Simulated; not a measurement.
# AgBiSe2, r2SCAN +U: a self-consistent calculation at fixed positions

Program: an electronic-structure code (development build), plane waves with its own PAW datasets. The cell is strained, with displaced atoms. It was generated, and needn't be a real material.

## Input

Lengths are in Å, energies in eV and positions fractional. Keys for the starting density, mixing and convergence are left out.

```yaml
crystal:
  lattice:
    - [1.172618, -3.969825, -0.004788]
    - [0.033173, 2.182311, -3.484307]
    - [5.635053, 4.013392, -0.034088]
  atoms:
    - { symbol: Ag, position: [0.00125, 0.972027, 0.001649] }
    - { symbol: Bi, position: [0.486952, 0.495374, 0.488651] }
    - { symbol: Se, position: [0.254324, 0.719836, 0.786712] }
    - { symbol: Se, position: [0.746733, 0.273331, 0.22737] }
kpoints:
  mp_grid: { grid: [5, 5, 3], shift: [0.5, 0.5, 0.0] }
magnetization:
  spin_polarized: false
scf:
  occupations: { method: fermi_dirac }
  lower_state_search: "off"
hamiltonian:
  pseudopotentials: { kind: paw }
  xc: r2scan
  hubbard:
    projectors: all-electron-ortho-atomic
    sites: [{ species: Ag, l: d, u_eff: 3.18 }]
basis:
  ecutwfc: 500
```

## Result

- Free energy: -30972.1540 eV per cell, -7743.0385 eV per atom (its zero depends on the PAW datasets)
- Energy extrapolated to zero smearing: -30972.1531 eV per cell
- Valence electrons: 66
- k-points at the start of the run: 38
- Spin: not polarised

Electrons near each atom are the smooth valence density's integral over a sphere (radii in Å: Ag 1.40, Bi 1.40, Se 1.40). The spheres may overlap, only waves up to 11 Å⁻¹ are summed, and the values aren't ionic charges.

| Atom | Electrons |
|---|---|
| Ag 1 | 18.05 |
| Bi 2 | 12.63 |
| Se 3 | 15.02 |
| Se 4 | 15.07 |

Eigenvalues of the Hubbard occupation matrices (for one spin):

- Ag 1 4d: 0.98 0.98 1.00 1.00 1.00

Long-wave Fourier components of the smooth valence density, as the integral over the cell of the density times exp(-iG·r), in electrons:

| h k l | d, Å | Re | Im |
|---|---|---|---|
| 0 0 1 | 6.424 | 10.0 | -1.27 |
| 1 -1 -1 | 3.536 | 4.84 | -2.25 |
| 1 0 0 | 3.498 | 4.38 | -0.83 |
| 0 1 0 | 3.483 | 0.73 | 2.09 |
| 1 0 -1 | 3.370 | -0.65 | -0.82 |
| 0 1 1 | 3.337 | -1.20 | 3.64 |
| 1 -1 0 | 3.324 | -0.81 | -1.46 |
| 0 0 2 | 3.212 | 0.43 | 2.79 |
| 1 -1 -2 | 2.912 | 40.8 | -1.35 |
| 0 1 -1 | 2.845 | 39.1 | 3.25 |
| 1 0 1 | 2.841 | 40.0 | -0.08 |
| 1 0 -2 | 2.646 | -2.04 | -0.01 |
| 0 1 2 | 2.620 | 0.68 | 0.89 |
| 1 -1 1 | 2.586 | -2.68 | -2.50 |

This state isn't known to be the ground state.
